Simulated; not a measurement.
# Fe5Dy, PBEsol: a self-consistent calculation at fixed positions

Program: an electronic-structure code (development build), plane waves with its own PAW datasets. The cell is strained, with displaced atoms. It was generated, and needn't be a real material.

## Input

Lengths are in Å, energies in eV and positions fractional. Keys for the starting density, mixing and convergence are left out.

```yaml
crystal:
  lattice:
    - [2.509754, 4.314022, -0.050322]
    - [-2.468914, 4.290443, 0.039917]
    - [-0.075506, -0.005027, 4.088804]
  atoms:
    - { symbol: Fe, position: [0.329237, 0.340675, 0.013474], spin: 4, spin_axis: [-0.01846, -0.00123, 0.99983] }
    - { symbol: Fe, position: [0.663648, 0.694572, 0.019527], spin: -4, spin_axis: [-0.01846, -0.00123, 0.99983] }
    - { symbol: Fe, position: [0.483655, 0.518789, 0.500442], spin: 4, spin_axis: [-0.01846, -0.00123, 0.99983] }
    - { symbol: Fe, position: [0.49796, 0.000898, 0.513117], spin: -4, spin_axis: [-0.01846, -0.00123, 0.99983] }
    - { symbol: Fe, position: [0.993242, 0.491286, 0.468524], spin: 4, spin_axis: [-0.01846, -0.00123, 0.99983] }
    - { symbol: Dy, position: [0.006791, 0.986761, 0.987227], spin: -5, spin_axis: [-0.01846, -0.00123, 0.99983] }
kpoints:
  mp_grid: { grid: [4, 4, 5], shift: [0.5, 0.5, 0.5] }
magnetization:
  noncollinear: true
  spin_orbit: false
scf:
  occupations: { method: fermi_dirac }
hamiltonian:
  pseudopotentials: { kind: paw }
  xc: pbesol
basis:
  ecutwfc: 420
```

## Result

- Free energy: -32740.1848 eV per cell, -5456.6975 eV per atom (its zero depends on the PAW datasets)
- Energy extrapolated to zero smearing: -32739.9906 eV per cell
- Valence electrons: 100
- k-points at the start of the run: 40
- Spin: spinor wavefunctions
- Total spin moment of the cell: about (-0.1, 0.0, 5.0) μB

Electrons near each atom are the smooth valence density's integral over a sphere (radii in Å: Fe 1.40, Dy 1.40). The spheres may overlap, only waves up to 11 Å⁻¹ are summed, and the values aren't ionic charges. The spin moments are the program's own, under a smooth weight round each atom that overlaps its neighbours', so an atom can show some of a neighbour's spin and they needn't add up to the total.

| Atom | Electrons | Spin moment (x, y, z), μB |
|---|---|---|
| Fe 1 | 15.85 | -0.04, 0.00, 2.06 |
| Fe 2 | 15.92 | -0.04, 0.00, 1.97 |
| Fe 3 | 15.86 | -0.04, 0.00, 2.02 |
| Fe 4 | 15.94 | -0.04, 0.00, 1.92 |
| Fe 5 | 15.91 | -0.04, 0.00, 2.02 |
| Dy 6 | 17.88 | 0.09, 0.01, -4.81 |

Long-wave Fourier components of the smooth valence density, as its integral over the cell times exp(-iG·r), in electrons:

| h k l | d, Å | Re | Im |
|---|---|---|---|
| 1 0 0 | 4.325 | -11.3 | -1.95 |
| 1 1 0 | 4.302 | -12.8 | 0.34 |
| 0 1 0 | 4.290 | -9.71 | 3.39 |
| 0 0 1 | 4.087 | 2.06 | -3.01 |
| 1 0 -1 | 3.021 | 12.3 | 1.06 |
| 0 1 1 | 3.005 | 13.9 | 6.62 |
| 1 1 -1 | 2.966 | 11.4 | -0.67 |
| 1 1 1 | 2.960 | 10.4 | 6.65 |
| 1 0 1 | 2.923 | 13.0 | -0.99 |
| 0 1 -1 | 2.915 | 13.0 | -3.66 |
| 2 1 0 | 2.495 | 20.9 | -3.43 |
| 1 -1 0 | 2.488 | 20.3 | 3.47 |
| 1 2 0 | 2.475 | 20.0 | 0.19 |
| 2 0 0 | 2.163 | 26.9 | 1.63 |

This state isn't known to be the ground state. An open f shell has many self-consistent states, and a run often ends in a higher one.
